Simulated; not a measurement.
# YV2O8K3, PBE: a self-consistent calculation at fixed positions

Program: an electronic-structure code (development build), plane waves with its own PAW datasets. The cell is strained, with displaced atoms. It was generated, and needn't be a real material.

## Input

Lengths are in Å, energies in eV and positions fractional. Keys for the starting density, mixing and convergence are left out.

```yaml
crystal:
  lattice:
    - [6.14529756, 0.01925571, -0.02591287]
    - [-3.05597284, 5.17441384, 0.05019116]
    - [-0.03357201, 0.05570308, 7.79416409]
  atoms:
    - { symbol: "Y", position: [0.01653209, 0.0314174, 0.51265203] }
    - { symbol: V, position: [0.65832321, 0.32088648, 0.74784574] }
    - { symbol: V, position: [0.31951081, 0.64819213, 0.25790576] }
    - { symbol: O, position: [0.67221076, 0.34038974, 0.95174967] }
    - { symbol: O, position: [0.33859589, 0.68153145, 0.04088818] }
    - { symbol: O, position: [0.33487966, 0.15531205, 0.67044346] }
    - { symbol: O, position: [0.79974535, 0.16415429, 0.67171824] }
    - { symbol: O, position: [0.83182302, 0.66138269, 0.67614543] }
    - { symbol: O, position: [0.17476839, 0.34604669, 0.33743967] }
    - { symbol: O, position: [0.16962305, 0.83245019, 0.33368107] }
    - { symbol: O, position: [0.64140105, 0.83033788, 0.3413937] }
    - { symbol: K, position: [0.686285, 0.35073357, 0.30055978] }
    - { symbol: K, position: [0.31248557, 0.65814704, 0.7089987] }
    - { symbol: K, position: [0.01242686, 0.01196073, 0.99960102] }
kpoints:
  mp_grid: { grid: [4, 4, 3], shift: [0.5, 0.5, 0.5] }
magnetization:
  spin_polarized: false
scf:
  occupations: { method: fermi_dirac }
  lower_state_search: "off"
hamiltonian:
  pseudopotentials: { kind: paw }
  xc: pbe
basis:
  ecutwfc: 420
```

## Result

- Free energy: -18841.7063 eV per cell, -1345.8362 eV per atom (its zero depends on the PAW datasets)
- Energy extrapolated to zero smearing: -18841.7063 eV per cell
- Valence electrons: 112
- k-points at the start of the run: 24
- Spin: not polarised

Electrons near each atom are the smooth valence density's integral over a sphere (radii in Å: Y 1.40, V 1.40, O 0.95, K 1.40). The spheres may overlap, only waves up to 11 Å⁻¹ are summed, and the values aren't ionic charges.

| Atom | Electrons |
|---|---|
| Y 1 | 9.11 |
| V 2 | 14.73 |
| V 3 | 14.26 |
| O 4 | 5.75 |
| O 5 | 5.64 |
| O 6 | 5.72 |
| O 7 | 5.76 |
| O 8 | 5.64 |
| O 9 | 5.81 |
| O 10 | 5.62 |
| O 11 | 5.62 |
| K 12 | 7.83 |
| K 13 | 7.84 |
| K 14 | 7.78 |

Long-wave Fourier components of the smooth valence density, as its integral over the cell times exp(-iG·r), in electrons:

| h k l | d, Å | Re | Im |
|---|---|---|---|
| 0 0 1 | 7.793 | -12.9 | 1.74 |
| 1 0 0 | 5.301 | -2.99 | -2.11 |
| 1 -1 0 | 5.271 | -5.80 | 0.08 |
| 0 1 0 | 5.184 | -4.01 | -1.93 |
| 1 -1 -1 | 4.396 | -23.9 | -0.53 |
| 1 0 -1 | 4.383 | 12.2 | 1.33 |
| 1 0 1 | 4.383 | -23.2 | -0.08 |
| 0 1 1 | 4.345 | 11.9 | 3.71 |
| 1 -1 1 | 4.337 | 13.0 | -1.55 |
| 0 1 -1 | 4.288 | -23.1 | -1.80 |
| 0 0 2 | 3.897 | -23.6 | 1.68 |
| 1 -1 -2 | 3.156 | 18.3 | 2.14 |
| 1 0 -2 | 3.140 | 17.6 | 0.69 |
| 1 0 2 | 3.140 | 15.2 | -1.68 |

This state isn't known to be the ground state.
